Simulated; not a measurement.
# OsO2K2Br4, PBEsol: a self-consistent calculation at fixed positions

Program: an electronic-structure code (development build), plane waves with its own PAW datasets. The cell is a known structure type with other elements put in, then strained and with its atoms displaced. It was generated, and needn't be a real material.

## Input

Lengths are in Å, energies in eV and positions fractional. Keys for the starting density, mixing and convergence are left out.

```yaml
crystal:
  lattice:
    - [-3.572358, 3.736126, 4.574326]
    - [3.554148, -3.750928, 4.571603]
    - [3.436133, 3.614703, -4.586151]
  atoms:
    - { symbol: Os, position: [0.011736, 0.00428, 0.004885] }
    - { symbol: O, position: [0.220027, 0.27663, 0.038807] }
    - { symbol: O, position: [0.780909, 0.775926, 0.001807] }
    - { symbol: K, position: [0.734597, 0.261785, 0.514567] }
    - { symbol: K, position: [0.270061, 0.792565, 0.540465] }
    - { symbol: Br, position: [0.246244, 0.240063, 0.470112] }
    - { symbol: Br, position: [0.226806, 0.78886, 0.002424] }
    - { symbol: Br, position: [0.770369, 0.765429, 0.531194] }
    - { symbol: Br, position: [0.8036, 0.246264, 0.024145] }
kpoints:
  mp_grid: { grid: [3, 3, 4], shift: [0.5, 0.0, 0.0] }
magnetization:
  spin_polarized: false
scf:
  occupations: { method: gaussian, width: 0.0137 }
  lower_state_search: "off"
hamiltonian:
  pseudopotentials: { kind: paw }
  xc: pbesol
basis:
  ecutwfc: 420
```

## Result

- Free energy: -26350.9955 eV per cell, -2927.8884 eV per atom (its zero depends on the PAW datasets)
- Energy extrapolated to zero smearing: -26350.9948 eV per cell
- Valence electrons: 74
- k-points at the start of the run: 19
- Spin: not polarised

Electrons near each atom are the smooth valence density's integral over a sphere (radii in Å: Os 1.40, O 0.95, K 1.40, Br 1.40). The spheres may overlap, only waves up to 11 Å⁻¹ are summed, and the values aren't ionic charges.

| Atom | Electrons |
|---|---|
| Os 1 | 15.23 |
| O 2 | 5.37 |
| O 3 | 5.36 |
| K 4 | 7.81 |
| K 5 | 7.80 |
| Br 6 | 6.27 |
| Br 7 | 6.37 |
| Br 8 | 6.21 |
| Br 9 | 6.28 |

Long-wave Fourier components of the smooth valence density, as its integral over the cell times exp(-iG·r), in electrons:

| h k l | d, Å | Re | Im |
|---|---|---|---|
| 0 1 -1 | 5.737 | 17.8 | -0.12 |
| 1 0 0 | 5.718 | 17.2 | -1.21 |
| 1 0 -1 | 5.563 | 20.0 | -0.10 |
| 0 1 0 | 5.541 | 16.8 | -0.81 |
| 1 -1 0 | 5.162 | 10.2 | -1.55 |
| 0 0 1 | 4.969 | 9.77 | -0.19 |
| 1 1 -1 | 4.573 | 7.81 | -2.07 |
| 1 -1 1 | 3.673 | 17.4 | 0.12 |
| 1 -1 -1 | 3.493 | 15.6 | 5.69 |
| 2 0 -1 | 3.424 | 13.1 | -0.62 |
| 0 2 -1 | 3.422 | 12.1 | 0.54 |
| 1 1 -2 | 3.374 | 12.3 | 0.78 |
| 1 1 0 | 3.356 | 11.1 | -2.32 |
| 1 -2 1 | 3.108 | 5.76 | -0.84 |

This state isn't known to be the ground state.
